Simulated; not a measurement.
# Cd2Br6Cs2, a composed functional: a self-consistent calculation at fixed positions

Program: an electronic-structure code (development build), plane waves with its own PAW datasets. The cell is a crystal's, with a point defect. It was generated, and needn't be a real material.

## Input

Lengths are in Å, energies in eV and positions fractional. Keys for the starting density, mixing and convergence are left out.

```yaml
crystal:
  lattice:
    - [3.354965, 5.992853, 0.031414]
    - [-3.419216, 6.029949, 0.047309]
    - [-0.013661, 0.039063, 5.926068]
  atoms:
    - { symbol: Cd, position: [0.000765, 0.999448, 0.99265] }
    - { symbol: Br, position: [0.006698, 0.002875, 0.487729] }
    - { symbol: Cd, position: [0.199197, 0.624972, 0.235644] }
    - { symbol: Br, position: [0.378173, 0.808199, 0.751131] }
    - { symbol: Br, position: [0.19229, 0.191954, 0.244978] }
    - { symbol: Br, position: [0.808354, 0.376056, 0.758183] }
    - { symbol: Br, position: [0.624638, 0.184868, 0.249243] }
    - { symbol: Br, position: [0.808565, 0.81026, 0.743782] }
    - { symbol: Cs, position: [0.660031, 0.667465, 0.262625] }
    - { symbol: Cs, position: [0.335181, 0.339401, 0.751859] }
kpoints:
  mp_grid: { grid: [3, 3, 3], shift: [0.5, 0.5, 0.0] }
magnetization:
  spin_polarized: false
scf:
  occupations: { method: fermi_dirac }
  lower_state_search: "off"
hamiltonian:
  pseudopotentials: { kind: paw }
  xc:
    exchange: { pbe: { weight: 1.0, kappa: 1.032, mu: 0.1591 } }
    correlation: { pbe: { weight: 1.0, beta: 0.0335 } }
basis:
  ecutwfc: 420
```

## Result

- Free energy: -44295.9149 eV per cell, -4429.5915 eV per atom (its zero depends on the PAW datasets)
- Energy extrapolated to zero smearing: -44295.8265 eV per cell
- Valence electrons: 100
- k-points at the start of the run: 14
- Spin: not polarised

Electrons near each atom are the smooth valence density's integral over a sphere (radii in Å: Cd 1.40, Br 1.40, Cs 1.40). The spheres may overlap, only waves up to 11 Å⁻¹ are summed, and the values aren't ionic charges.

| Atom | Electrons |
|---|---|
| Cd 1 | 18.85 |
| Br 2 | 6.25 |
| Cd 3 | 18.79 |
| Br 4 | 6.19 |
| Br 5 | 6.18 |
| Br 6 | 6.21 |
| Br 7 | 6.18 |
| Br 8 | 6.17 |
| Cs 9 | 6.75 |
| Cs 10 | 6.75 |

Long-wave Fourier components of the smooth valence density, as its integral over the cell times exp(-iG·r), in electrons:

| h k l | d, Å | Re | Im |
|---|---|---|---|
| 1 1 0 | 6.011 | 23.4 | 10.6 |
| 0 1 0 | 5.929 | 8.29 | 8.79 |
| 0 0 1 | 5.926 | 13.7 | -11.6 |
| 1 0 0 | 5.874 | 20.0 | -12.0 |
| 1 1 1 | 4.248 | 24.4 | -3.26 |
| 0 1 1 | 4.213 | 16.7 | 8.50 |
| 1 1 -1 | 4.192 | 0.71 | 6.30 |
| 1 0 1 | 4.177 | -0.82 | -4.68 |
| 0 1 -1 | 4.170 | 4.20 | -7.77 |
| 1 0 -1 | 4.167 | 25.3 | 1.16 |
| 1 2 0 | 3.465 | 9.21 | -3.25 |
| 2 1 0 | 3.433 | 30.7 | -2.31 |
| 1 -1 0 | 3.387 | 9.69 | 5.24 |
| 1 2 1 | 3.009 | 6.84 | 10.3 |

This state isn't known to be the ground state.
